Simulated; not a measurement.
# Ni2H2Er, r2SCAN +U: a self-consistent calculation at fixed positions

Program: an electronic-structure code (development build), plane waves with its own PAW datasets. The cell is a known structure type with other elements put in, then strained and with its atoms displaced. It was generated, and needn't be a real material.

## Input

Lengths are in Å, energies in eV and positions fractional. Keys for the starting density, mixing and convergence are left out.

```yaml
crystal:
  lattice:
    - [3.687235, -0.006306, -0.034657]
    - [-1.849079, 3.256621, 0.035527]
    - [-0.035383, 0.021453, 3.635001]
  atoms:
    - { symbol: Ni, position: [0.319413, 0.65388, 0.524363] }
    - { symbol: Ni, position: [0.652251, 0.31666, 0.482048] }
    - { symbol: H, position: [0.65242, 0.345872, 0.997984] }
    - { symbol: H, position: [0.332108, 0.669873, 0.989575] }
    - { symbol: Er, position: [0.001848, 0.015641, 0.995057] }
kpoints:
  mp_grid: { grid: [6, 6, 5], shift: [0.5, 0.5, 0.5] }
magnetization:
  spin_polarized: false
scf:
  occupations: { method: gaussian, width: 0.0188 }
hamiltonian:
  pseudopotentials: { kind: paw }
  xc: r2scan
  hubbard:
    projectors: all-electron-ortho-atomic
    sites:
      - { species: Er, l: f, u_eff: 2.83 }
      - { species: Ni, l: d, u_eff: 6.24 }
basis:
  ecutwfc: 500
```

## Result

- Free energy: -23812.6492 eV per cell, -4762.5298 eV per atom (its zero depends on the PAW datasets)
- Energy extrapolated to zero smearing: -23812.6490 eV per cell
- Valence electrons: 60
- k-points at the start of the run: 90
- Spin: not polarised

Electrons near each atom are the smooth valence density's integral over a sphere (radii in Å: Ni 1.38, H 0.66, Er 1.40). The spheres may overlap, only waves up to 11 Å⁻¹ are summed, and the values aren't ionic charges.

| Atom | Electrons |
|---|---|
| Ni 1 | 18.51 |
| Ni 2 | 18.49 |
| H 3 | 0.72 |
| H 4 | 0.73 |
| Er 5 | 20.29 |

Eigenvalues of the Hubbard occupation matrices (for one spin):

- Ni 1 3d: 0.78 0.92 0.92 0.95 0.96
- Ni 2 3d: 0.79 0.91 0.92 0.95 0.96
- Er 5 4f: 0.01 0.86 0.97 0.98 0.99 1.00 1.00

Long-wave Fourier components of the smooth valence density, as its integral over the cell times exp(-iG·r), in electrons:

| h k l | d, Å | Re | Im |
|---|---|---|---|
| 0 0 1 | 3.634 | -11.7 | 1.17 |
| 0 1 0 | 3.253 | 0.60 | -2.76 |
| 1 -1 0 | 3.212 | 0.09 | 1.30 |
| 1 0 0 | 3.203 | 0.27 | -1.48 |
| 0 1 1 | 2.438 | 20.8 | -0.19 |
| 1 -1 -1 | 2.434 | 27.1 | 0.92 |
| 1 0 -1 | 2.416 | 21.0 | 0.48 |
| 0 1 -1 | 2.410 | 26.2 | 0.10 |
| 1 0 1 | 2.390 | 26.4 | 1.20 |
| 1 -1 1 | 2.381 | 21.0 | 1.14 |
| 1 -2 0 | 1.872 | 29.9 | -0.07 |
| 1 1 0 | 1.867 | 29.7 | 2.57 |
| 2 -1 0 | 1.843 | 29.6 | 2.49 |
| 0 0 2 | 1.817 | 28.6 | -0.14 |

This state isn't known to be the ground state.
